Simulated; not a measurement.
# CrO3Bi, PBE: a self-consistent calculation at fixed positions

Program: an electronic-structure code (development build), plane waves with its own PAW datasets. The cell is a known structure type with other elements put in, at an estimated volume. It was generated, and needn't be a real material.

## Input

Lengths are in Å, energies in eV and positions fractional. Keys for the starting density, mixing and convergence are left out.

```yaml
crystal:
  lattice:
    - [3.93416743, 0.0, 0.0]
    - [0.0, 3.93416743, 0.0]
    - [0.0, 0.0, 3.93416743]
  atoms:
    - { symbol: Cr, position: [0.0, 0.0, 0.0], spin: 3.0 }
    - { symbol: O, position: [0.5, 0.0, 0.0] }
    - { symbol: O, position: [0.0, 0.5, 0.0] }
    - { symbol: O, position: [0.0, 0.0, 0.5] }
    - { symbol: Bi, position: [0.5, 0.5, 0.5] }
kpoints:
  mp_grid: { grid: [5, 5, 5], shift: [0.5, 0.5, 0.5] }
magnetization:
  spin_polarized: true
scf:
  occupations: { method: fermi_dirac }
hamiltonian:
  pseudopotentials: { kind: paw }
  xc: pbe
basis:
  ecutwfc: 420
```

## Result

- Free energy: -17476.1667 eV per cell, -3495.2333 eV per atom (its zero depends on the PAW datasets)
- Energy extrapolated to zero smearing: -17476.1457 eV per cell
- Valence electrons: 47
- k-points at the start of the run: 10
- Spin: collinear
- Total spin moment of the cell: about 2.9 μB

Electrons near each atom are the smooth valence density's integral over a sphere (radii in Å: Cr 1.40, O 0.95, Bi 1.40). The spheres may overlap, only waves up to 11 Å⁻¹ are summed, and the values aren't ionic charges. The spin moments are the program's own, from other spheres that don't overlap.

| Atom | Electrons | Spin moment, μB |
|---|---|---|
| Cr 1 | 14.23 | 2.22 |
| O 2 | 5.65 | 0.02 |
| O 3 | 5.65 | 0.02 |
| O 4 | 5.65 | 0.02 |
| Bi 5 | 12.38 | 0.06 |

Long-wave Fourier components of the smooth valence density, as the integral over the cell of the density times exp(-iG·r), in electrons:

| h k l | d, Å | Re | Im |
|---|---|---|---|
| 0 0 1 | 3.934 | 6.02 | 0.00 |
| 0 1 0 | 3.934 | 6.02 | 0.00 |
| 1 0 0 | 3.934 | 6.02 | 0.00 |
| 0 1 1 | 2.782 | 11.7 | 0.00 |
| 0 1 -1 | 2.782 | 11.7 | 0.00 |
| 1 0 1 | 2.782 | 11.7 | 0.00 |
| 1 0 -1 | 2.782 | 11.7 | 0.00 |
| 1 1 0 | 2.782 | 11.7 | 0.00 |
| 1 -1 0 | 2.782 | 11.7 | 0.00 |
| 1 1 1 | 2.271 | -8.58 | 0.00 |
| 1 1 -1 | 2.271 | -8.58 | 0.00 |
| 1 -1 1 | 2.271 | -8.58 | 0.00 |
| 1 -1 -1 | 2.271 | -8.58 | 0.00 |
| 0 0 2 | 1.967 | 19.6 | 0.00 |

This state isn't known to be the ground state.
